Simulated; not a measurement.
# Cl4Li3, a composed functional: a self-consistent calculation at fixed positions

Program: an electronic-structure code (development build), plane waves with its own PAW datasets. The cell is a known structure type with other elements put in, at an estimated volume. It was generated, and needn't be a real material.

## Input

Lengths are in Å, energies in eV and positions fractional. Keys for the starting density, mixing and convergence are left out.

```yaml
crystal:
  lattice:
    - [0.0, 3.445392, 0.0]
    - [6.537899, -1.722696, 0.0]
    - [2.815512, 0.0, -5.52576]
  atoms:
    - { symbol: Cl, position: [0.107, 0.214, 0.555] }
    - { symbol: Cl, position: [0.893, 0.786, 0.445] }
    - { symbol: Li, position: [0.0, 0.0, 0.0] }
    - { symbol: Cl, position: [0.637, 0.274, 0.031] }
    - { symbol: Cl, position: [0.363, 0.726, 0.969] }
    - { symbol: Li, position: [0.253, 0.506, 0.7] }
    - { symbol: Li, position: [0.747, 0.494, 0.3] }
kpoints:
  mp_grid: { grid: [4, 2, 2], shift: [0, 0, 0] }
magnetization:
  spin_polarized: false
scf:
  occupations: { method: fermi_dirac }
hamiltonian:
  pseudopotentials: { kind: paw }
  xc: { preset: r2scan0, exx: 0.19 }
basis:
  ecutwfc: 500
```

## Result

The hybrid ran on the mesh above. Its free energy and density were then corrected to a 5×3×3 mesh, by adding the change that an r2SCAN run showed between the two meshes.

- Free energy: -4959.3929 eV per cell, -708.4847 eV per atom (its zero depends on the PAW datasets)
- Valence electrons: 37
- k-points at the start of the run: 12
- Spin: not polarised

Electrons near each atom are the smooth valence density's integral over a sphere (radii in Å: Cl 1.28, Li 1.40). The spheres may overlap, only waves up to 11 Å⁻¹ are summed, and the values aren't ionic charges.

| Atom | Electrons |
|---|---|
| Cl 1 | 6.18 |
| Cl 2 | 6.18 |
| Li 3 | 2.74 |
| Cl 4 | 6.18 |
| Cl 5 | 6.18 |
| Li 6 | 2.74 |
| Li 7 | 2.74 |

Long-wave Fourier components of the smooth valence density, as its integral over the cell times exp(-iG·r), in electrons:

| h k l | d, Å | Re | Im |
|---|---|---|---|
| 0 1 0 | 5.825 | -1.55 | 0.00 |
| 0 0 1 | 5.526 | 1.35 | 0.00 |
| 0 1 1 | 5.422 | 1.17 | 0.00 |
| 0 1 -1 | 3.325 | -0.76 | 0.00 |
| 1 0 0 | 3.304 | 2.85 | 0.00 |
| 1 -1 0 | 3.304 | 2.85 | 0.00 |
| 0 2 1 | 3.258 | 1.87 | 0.00 |
| 0 1 2 | 3.100 | -2.13 | 0.00 |
| 1 0 1 | 3.012 | -1.88 | 0.00 |
| 1 -1 -1 | 3.012 | -1.89 | 0.00 |
| 0 2 0 | 2.913 | -7.06 | 0.00 |
| 0 0 2 | 2.763 | 9.26 | 0.00 |
| 0 2 2 | 2.711 | -11.5 | 0.00 |
| 1 0 -1 | 2.687 | -11.7 | 0.00 |

This state isn't known to be the ground state.
